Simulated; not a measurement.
# Co4Tb2B4, PBE: a self-consistent calculation at fixed positions

Program: an electronic-structure code (development build), plane waves with its own PAW datasets. The cell is a slab in vacuum. It was generated, and needn't be a real material.

## Input

Lengths are in Å, energies in eV and positions fractional. Keys for the starting density, mixing and convergence are left out.

```yaml
crystal:
  lattice:
    - [3.584335, 0.0, 0.0]
    - [1.804248, 5.129457, 0.0]
    - [0.0, 0.0, 18.22956]
  atoms:
    - { symbol: Co, position: [0.180875, 0.635229, 0.103984] }
    - { symbol: Co, position: [0.019688, 0.911278, 0.299144] }
    - { symbol: Co, position: [0.753991, 0.497403, 0.029706] }
    - { symbol: Co, position: [0.596904, 0.765078, 0.202321] }
    - { symbol: Tb, position: [0.944136, 0.182374, 0.159496] }
    - { symbol: Tb, position: [0.765644, 0.439099, 0.363673] }
    - { symbol: B, position: [0.378013, 0.311177, 0.046221] }
    - { symbol: B, position: [0.187384, 0.589814, 0.234119] }
    - { symbol: B, position: [0.585592, 0.872948, 0.109757] }
    - { symbol: B, position: [0.466277, 0.057828, 0.282477] }
kpoints:
  mp_grid: { grid: [5, 4, 1], shift: [0.5, 0.0, 0.0] }
magnetization:
  spin_polarized: false
scf:
  occupations: { method: fermi_dirac }
  lower_state_search: "off"
hamiltonian:
  pseudopotentials: { kind: paw }
  xc: pbe
basis:
  ecutwfc: 420
```

## Result

- Free energy: -41002.7908 eV per cell, -4100.2791 eV per atom (its zero depends on the PAW datasets)
- Energy extrapolated to zero smearing: -41001.8528 eV per cell
- Valence electrons: 118
- k-points at the start of the run: 11
- Spin: not polarised

Electrons near each atom are the smooth valence density's integral over a sphere (radii in Å: Co 1.39, Tb 1.40, B 1.15). The spheres may overlap, only waves up to 11 Å⁻¹ are summed, and the values aren't ionic charges.

| Atom | Electrons |
|---|---|
| Co 1 | 17.11 |
| Co 2 | 17.09 |
| Co 3 | 16.72 |
| Co 4 | 17.46 |
| Tb 5 | 16.96 |
| Tb 6 | 16.81 |
| B 7 | 2.71 |
| B 8 | 2.67 |
| B 9 | 3.02 |
| B 10 | 2.79 |

Long-wave Fourier components of the smooth valence density, as its integral over the cell times exp(-iG·r), in electrons:

| h k l | d, Å | Re | Im |
|---|---|---|---|
| 0 0 1 | 18.230 | 32.5 | -83.9 |
| 0 0 2 | 9.115 | -19.9 | -23.8 |
| 0 0 3 | 6.077 | 6.35 | -14.3 |
| 0 1 0 | 5.130 | -17.6 | 14.3 |
| 0 1 1 | 4.938 | -0.21 | 6.06 |
| 0 1 -1 | 4.938 | -27.2 | 6.69 |
| 0 0 4 | 4.557 | -13.4 | -14.2 |
| 0 1 2 | 4.470 | -19.9 | -8.66 |
| 0 1 -2 | 4.470 | -36.8 | -13.5 |
| 0 1 3 | 3.920 | -24.4 | 25.9 |
| 0 1 -3 | 3.920 | -7.34 | -33.2 |
| 0 0 5 | 3.646 | 1.68 | 10.5 |
| 0 1 4 | 3.407 | 13.4 | 19.2 |
| 0 1 -4 | 3.407 | 3.70 | -0.91 |

This state isn't known to be the ground state.
